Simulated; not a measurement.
# Au8In4Rb2, a composed functional: a self-consistent calculation at fixed positions

Program: an electronic-structure code (development build), plane waves with its own PAW datasets. The cell is a known structure type with other elements put in, at an estimated volume, with no exact symmetry. It was generated, and needn't be a real material.

## Input

Lengths are in Å, energies in eV and positions fractional. Keys for the starting density, mixing and convergence are left out.

```yaml
crystal:
  lattice:
    - [-4.48182872, 4.46688146, 4.16236612]
    - [4.44258586, -4.45449258, 4.10723245]
    - [4.46944478, 4.44210864, -4.14913764]
  atoms:
    - { symbol: Au, position: [0.999051, 0.548414, 0.8422] }
    - { symbol: Au, position: [0.416711, 0.610148, 0.478045] }
    - { symbol: Au, position: [0.660394, 0.164916, 0.198197] }
    - { symbol: Au, position: [0.232012, 0.025779, 0.518641] }
    - { symbol: Au, position: [0.508754, 0.290548, 0.527705] }
    - { symbol: Au, position: [0.048106, 0.500313, 0.230806] }
    - { symbol: Au, position: [0.790728, 0.966025, 0.464549] }
    - { symbol: Au, position: [0.263543, 0.785317, 0.800507] }
    - { symbol: In, position: [0.687812, 0.126968, 0.759372] }
    - { symbol: In, position: [0.14701, 0.35299, 0.448603] }
    - { symbol: In, position: [0.307851, 0.841288, 0.233044] }
    - { symbol: In, position: [0.867951, 0.644193, 0.509274] }
    - { symbol: Rb, position: [0.282187, 0.25847, 0.993462] }
    - { symbol: Rb, position: [0.699653, 0.745169, 0.980585] }
kpoints:
  mp_grid: { grid: [3, 3, 3], shift: [0.5, 0.5, 0.5] }
magnetization:
  spin_polarized: false
scf:
  occupations: { method: gaussian, width: 0.0297 }
  lower_state_search: "off"
hamiltonian:
  pseudopotentials: { kind: paw }
  xc: { exchange: { b88: 0.64, pbe: 0.36 }, correlation: pbe }
basis:
  ecutwfc: 420
```

## Result

- Free energy: -134391.5081 eV per cell, -9599.3934 eV per atom (its zero depends on the PAW datasets)
- Energy extrapolated to zero smearing: -134391.5054 eV per cell
- Valence electrons: 222
- k-points at the start of the run: 14
- Spin: not polarised

Electrons near each atom are the smooth valence density's integral over a sphere (radii in Å: Au 1.40, In 1.40, Rb 1.40). The spheres may overlap, only waves up to 11 Å⁻¹ are summed, and the values aren't ionic charges.

| Atom | Electrons |
|---|---|
| Au 1 | 18.17 |
| Au 2 | 18.43 |
| Au 3 | 17.79 |
| Au 4 | 18.26 |
| Au 5 | 18.27 |
| Au 6 | 18.21 |
| Au 7 | 17.82 |
| Au 8 | 18.12 |
| In 9 | 11.47 |
| In 10 | 12.39 |
| In 11 | 11.71 |
| In 12 | 11.49 |
| Rb 13 | 7.50 |
| Rb 14 | 7.51 |

Long-wave Fourier components of the smooth valence density, as its integral over the cell times exp(-iG·r), in electrons:

| h k l | d, Å | Re | Im |
|---|---|---|---|
| 1 -1 0 | 6.309 | -46.8 | -2.31 |
| 0 0 1 | 6.292 | -50.2 | -5.41 |
| 1 0 -1 | 6.090 | 10.4 | 5.01 |
| 1 0 0 | 6.070 | -0.39 | -16.2 |
| 0 1 -1 | 6.052 | 6.03 | 6.51 |
| 0 1 0 | 6.033 | -5.05 | 3.54 |
| 1 -1 -1 | 4.456 | -48.9 | -1.23 |
| 1 -1 1 | 4.455 | -15.4 | 2.37 |
| 1 1 -1 | 4.135 | -16.5 | -14.3 |
| 2 -1 -1 | 3.607 | -7.98 | 8.36 |
| 2 -1 0 | 3.602 | -27.2 | 7.36 |
| 1 0 -2 | 3.597 | -25.4 | -18.7 |
| 0 1 -2 | 3.588 | 22.0 | 6.58 |
| 1 0 1 | 3.584 | 16.0 | 6.29 |

This state isn't known to be the ground state.
